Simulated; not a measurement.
# YH2, LDA: a self-consistent calculation at fixed positions

Program: an electronic-structure code (development build), plane waves with its own PAW datasets. The cell is a known structure type with other elements put in, at an estimated volume. It was generated, and needn't be a real material.

## Input

Lengths are in Å, energies in eV and positions fractional. Keys for the starting density, mixing and convergence are left out.

```yaml
crystal:
  lattice:
    - [0.0, 2.539079, 2.539079]
    - [2.539079, 0.0, 2.539079]
    - [2.539079, 2.539079, 0.0]
  atoms:
    - { symbol: "Y", position: [0.0, 0.0, 0.0] }
    - { symbol: H, position: [0.25, 0.25, 0.25] }
    - { symbol: H, position: [0.75, 0.75, 0.75] }
kpoints:
  mp_grid: { grid: [6, 6, 6], shift: [0.0, 0.0, 0.0] }
magnetization:
  spin_polarized: false
scf:
  occupations: { method: fermi_dirac }
  lower_state_search: "off"
hamiltonian:
  pseudopotentials: { kind: paw }
  xc: lda
basis:
  ecutwfc: 420
```

## Result

- Free energy: -3779.2005 eV per cell, -1259.7335 eV per atom (its zero depends on the PAW datasets)
- Energy extrapolated to zero smearing: -3779.1914 eV per cell
- Valence electrons: 13
- k-points at the start of the run: 16
- Spin: not polarised

Electrons near each atom are the smooth valence density's integral over a sphere (radii in Å: Y 1.40, H 0.66). The spheres may overlap, only waves up to 11 Å⁻¹ are summed, and the values aren't ionic charges.

| Atom | Electrons |
|---|---|
| Y 1 | 9.02 |
| H 2 | 0.69 |
| H 3 | 0.69 |

Long-wave Fourier components of the smooth valence density, as its integral over the cell times exp(-iG·r), in electrons:

| h k l | d, Å | Re | Im |
|---|---|---|---|
| 0 1 0 | 2.932 | 5.09 | 0.00 |
| 1 0 0 | 2.932 | 5.09 | 0.00 |
| 0 0 1 | 2.932 | 5.09 | 0.00 |
| 1 1 1 | 2.932 | 5.09 | 0.00 |
| 0 1 1 | 2.539 | 3.01 | 0.00 |
| 1 0 1 | 2.539 | 3.01 | 0.00 |
| 1 1 0 | 2.539 | 3.01 | 0.00 |
| 0 1 -1 | 1.795 | 3.03 | 0.00 |
| 1 0 -1 | 1.795 | 3.03 | 0.00 |
| 1 1 2 | 1.795 | 3.03 | 0.00 |
| 1 -1 0 | 1.795 | 3.03 | 0.00 |
| 1 2 1 | 1.795 | 3.03 | 0.00 |
| 2 1 1 | 1.795 | 3.03 | 0.00 |
| 0 1 2 | 1.531 | 1.35 | 0.00 |

This state isn't known to be the ground state.
